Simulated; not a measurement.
# Ru4CaSr, LDA: a self-consistent calculation at fixed positions

Program: an electronic-structure code (development build), plane waves with its own PAW datasets. The cell is a crystal's, with a point defect. It was generated, and needn't be a real material.

## Input

Lengths are in Å, energies in eV and positions fractional. Keys for the starting density, mixing and convergence are left out.

```yaml
crystal:
  lattice:
    - [0.082413, 3.809897, 3.691929]
    - [3.813534, -0.017702, 3.792044]
    - [3.862532, 3.95901, -0.066701]
  atoms:
    - { symbol: Ru, position: [0.64871, 0.596902, 0.671244] }
    - { symbol: Ru, position: [0.091522, 0.634548, 0.630807] }
    - { symbol: Ru, position: [0.552729, 0.651919, 0.113304] }
    - { symbol: Ru, position: [0.597598, 0.097619, 0.662778] }
    - { symbol: Ca, position: [0.030629, 0.984662, 0.996758] }
    - { symbol: Sr, position: [0.304017, 0.228116, 0.205872] }
kpoints:
  mp_grid: { grid: [4, 4, 4], shift: [0.0, 0.0, 0.5] }
magnetization:
  spin_polarized: false
scf:
  occupations: { method: fermi_dirac, width: 0.1169 }
  lower_state_search: "off"
hamiltonian:
  pseudopotentials: { kind: paw }
  xc: lda
basis:
  ecutwfc: 420
```

## Result

- Free energy: -28247.0230 eV per cell, -4707.8372 eV per atom (its zero depends on the PAW datasets)
- Energy extrapolated to zero smearing: -28246.8279 eV per cell
- Valence electrons: 84
- k-points at the start of the run: 32
- Spin: not polarised

Electrons near each atom are the smooth valence density's integral over a sphere (radii in Å: Ru 1.40, Ca 1.40, Sr 1.40). The spheres may overlap, only waves up to 11 Å⁻¹ are summed, and the values aren't ionic charges.

| Atom | Electrons |
|---|---|
| Ru 1 | 15.38 |
| Ru 2 | 15.26 |
| Ru 3 | 15.37 |
| Ru 4 | 15.26 |
| Ca 5 | 8.74 |
| Sr 6 | 8.33 |

Long-wave Fourier components of the smooth valence density, as its integral over the cell times exp(-iG·r), in electrons:

| h k l | d, Å | Re | Im |
|---|---|---|---|
| 0 0 1 | 4.511 | -2.26 | 16.5 |
| 0 1 0 | 4.437 | -7.28 | 13.6 |
| 1 1 1 | 4.410 | -3.13 | -18.6 |
| 1 0 0 | 4.285 | -13.8 | 6.69 |
| 1 0 1 | 3.889 | -13.1 | -1.43 |
| 0 1 1 | 3.795 | 0.66 | -1.49 |
| 1 1 0 | 3.772 | -1.19 | 0.18 |
| 0 1 -1 | 2.769 | 9.25 | 2.20 |
| 1 1 2 | 2.764 | 11.1 | 1.65 |
| 1 2 1 | 2.689 | 9.14 | 1.47 |
| 1 -1 0 | 2.670 | 6.53 | -3.27 |
| 1 0 -1 | 2.662 | 8.15 | -3.99 |
| 2 1 1 | 2.650 | 6.71 | 6.84 |
| 1 0 2 | 2.383 | 14.7 | 7.82 |

This state isn't known to be the ground state.
